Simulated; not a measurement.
# B2Na2Ge4K4, r2SCAN: a self-consistent calculation at fixed positions

Program: an electronic-structure code (development build), plane waves with its own PAW datasets. The cell is a known structure type with other elements put in, at an estimated volume. It was generated, and needn't be a real material.

## Input

Lengths are in Å, energies in eV and positions fractional. Keys for the starting density, mixing and convergence are left out.

```yaml
crystal:
  lattice:
    - [0.0, 5.079143, 0.0]
    - [6.376162, -2.539572, 0.0]
    - [-0.064739, 2.539572, -10.528936]
  atoms:
    - { symbol: B, position: [0.5, 0.0, 0.0] }
    - { symbol: Na, position: [0.29713, 0.46063, 0.86637] }
    - { symbol: Na, position: [0.70287, 0.53937, 0.13363] }
    - { symbol: Ge, position: [0.46684, 0.30779, 0.37411] }
    - { symbol: Ge, position: [0.53316, 0.69221, 0.62589] }
    - { symbol: K, position: [0.01732, 0.8547, 0.82006] }
    - { symbol: K, position: [0.98268, 0.1453, 0.17994] }
    - { symbol: B, position: [0.5, 0.5, 0.5] }
    - { symbol: Ge, position: [0.33593, 0.76023, 0.08837] }
    - { symbol: Ge, position: [0.66407, 0.23977, 0.91163] }
    - { symbol: K, position: [0.17723, 0.7629, 0.40844] }
    - { symbol: K, position: [0.82277, 0.2371, 0.59156] }
kpoints:
  mp_grid: { grid: [4, 3, 2], shift: [0.5, 0.0, 0.5] }
magnetization:
  spin_polarized: false
scf:
  occupations: { method: fermi_dirac, width: 0.0837 }
  lower_state_search: "off"
hamiltonian:
  pseudopotentials: { kind: paw }
  xc: r2scan
basis:
  ecutwfc: 500
```

## Result

- Free energy: -26669.7660 eV per cell, -2222.4805 eV per atom (its zero depends on the PAW datasets)
- Energy extrapolated to zero smearing: -26669.6838 eV per cell
- Valence electrons: 116
- k-points at the start of the run: 12
- Spin: not polarised

Electrons near each atom are the smooth valence density's integral over a sphere (radii in Å: B 1.15, Na 1.40, Ge 1.40, K 1.40). The spheres may overlap, only waves up to 11 Å⁻¹ are summed, and the values aren't ionic charges.

| Atom | Electrons |
|---|---|
| B 1 | 3.14 |
| Na 2 | 8.30 |
| Na 3 | 8.30 |
| Ge 4 | 13.19 |
| Ge 5 | 13.19 |
| K 6 | 7.82 |
| K 7 | 7.82 |
| B 8 | 3.17 |
| Ge 9 | 13.21 |
| Ge 10 | 13.21 |
| K 11 | 7.83 |
| K 12 | 7.83 |

Long-wave Fourier components of the smooth valence density, as its integral over the cell times exp(-iG·r), in electrons:

| h k l | d, Å | Re | Im |
|---|---|---|---|
| 0 0 1 | 10.529 | 8.60 | 0.00 |
| 0 1 0 | 6.376 | -12.9 | 0.00 |
| 0 1 -1 | 5.469 | 8.10 | 0.00 |
| 0 1 1 | 5.439 | 1.84 | 0.00 |
| 0 0 2 | 5.264 | 10.5 | 0.00 |
| 1 0 0 | 4.607 | -25.0 | 0.00 |
| 1 -1 1 | 4.607 | -25.0 | 0.00 |
| 1 0 1 | 4.602 | -4.96 | 0.00 |
| 1 -1 0 | 4.602 | -4.98 | 0.00 |
| 0 1 -2 | 4.072 | -28.1 | 0.00 |
| 0 1 2 | 4.047 | 23.6 | 0.00 |
| 1 0 -1 | 3.920 | 11.3 | 0.00 |
| 1 -1 2 | 3.920 | 11.3 | 0.00 |
| 1 -1 -1 | 3.912 | -1.26 | 0.00 |

This state isn't known to be the ground state.
